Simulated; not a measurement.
# RuClC2H6, a composed functional: a self-consistent calculation at fixed positions

Program: an electronic-structure code (development build), plane waves with its own PAW datasets. The system is an isolated atom, molecule or cluster in a periodic box.

## Input

Lengths are in Å, energies in eV and positions fractional. Keys for the starting density, mixing and convergence are left out.

```yaml
crystal:
  lattice:
    - [12.312639, 0.0, 0.0]
    - [0.0, 14.078726, 0.0]
    - [0.0, 0.0, 13.952928]
  atoms:
    - { symbol: Ru, position: [0.448020777, 0.532858654, 0.542762836] }
    - { symbol: Cl, position: [0.599271416, 0.601481387, 0.646380567] }
    - { symbol: C, position: [0.453729935, 0.381377277, 0.547286782] }
    - { symbol: H, position: [0.544301464, 0.35996553, 0.527848799] }
    - { symbol: H, position: [0.443805703, 0.359710045, 0.624070375] }
    - { symbol: H, position: [0.400728584, 0.350459724, 0.505577198] }
    - { symbol: C, position: [0.484495792, 0.574676316, 0.395713465] }
    - { symbol: H, position: [0.557398366, 0.547063175, 0.373555618] }
    - { symbol: H, position: [0.420772364, 0.545219225, 0.353619433] }
    - { symbol: H, position: [0.478615716, 0.649540276, 0.393631105] }
kpoints:
  mp_grid: { grid: [1, 1, 1], shift: [0.0, 0.0, 0.0] }
magnetization:
  spin_polarized: false
scf:
  occupations: { method: fermi_dirac }
  lower_state_search: "off"
hamiltonian:
  pseudopotentials: { kind: paw }
  xc: { exchange: { rpw86: 0.8, rpbe: 0.2 }, correlation: pbesol }
total_charge: 1
basis:
  ecutwfc: 420
```

## Result

- Free energy: -7616.0585 eV per cell, -761.6058 eV per atom (its zero depends on the PAW datasets)
- Energy extrapolated to zero smearing: -7615.8719 eV per cell
- Valence electrons: 36
- k-points at the start of the run: 1
- Spin: not polarised

Electrons near each atom are the smooth valence density's integral over a sphere (radii in Å: Ru 1.40, Cl 1.28, C 1.06, H 0.66). The spheres may overlap, only waves up to 11 Å⁻¹ are summed, and the values aren't ionic charges.

| Atom | Electrons |
|---|---|
| Ru 1 | 14.60 |
| Cl 2 | 5.94 |
| C 3 | 4.34 |
| H 4 | 0.75 |
| H 5 | 0.82 |
| H 6 | 1.02 |
| C 7 | 4.44 |
| H 8 | 0.95 |
| H 9 | 0.89 |
| H 10 | 0.90 |

Long-wave Fourier components of the smooth valence density, as its integral over the cell times exp(-iG·r), in electrons:

| h k l | d, Å | Re | Im |
|---|---|---|---|
| 0 1 0 | 14.079 | -30.6 | 5.33 |
| 0 0 1 | 13.953 | -29.9 | 7.02 |
| 1 0 0 | 12.313 | -32.3 | -3.13 |
| 0 1 1 | 9.910 | 24.9 | -8.82 |
| 0 1 -1 | 9.910 | 26.1 | 2.47 |
| 1 1 0 | 9.268 | 25.2 | -1.37 |
| 1 -1 0 | 9.268 | 29.7 | 7.62 |
| 1 0 1 | 9.232 | 25.3 | -1.53 |
| 1 0 -1 | 9.232 | 28.6 | 9.72 |
| 1 1 1 | 7.720 | -20.6 | 1.43 |
| 1 1 -1 | 7.720 | -23.1 | -3.66 |
| 1 -1 1 | 7.720 | -23.4 | -0.01 |
| 1 -1 -1 | 7.720 | -25.5 | -13.1 |
| 0 2 0 | 7.039 | 17.8 | -10.0 |

This state isn't known to be the ground state.
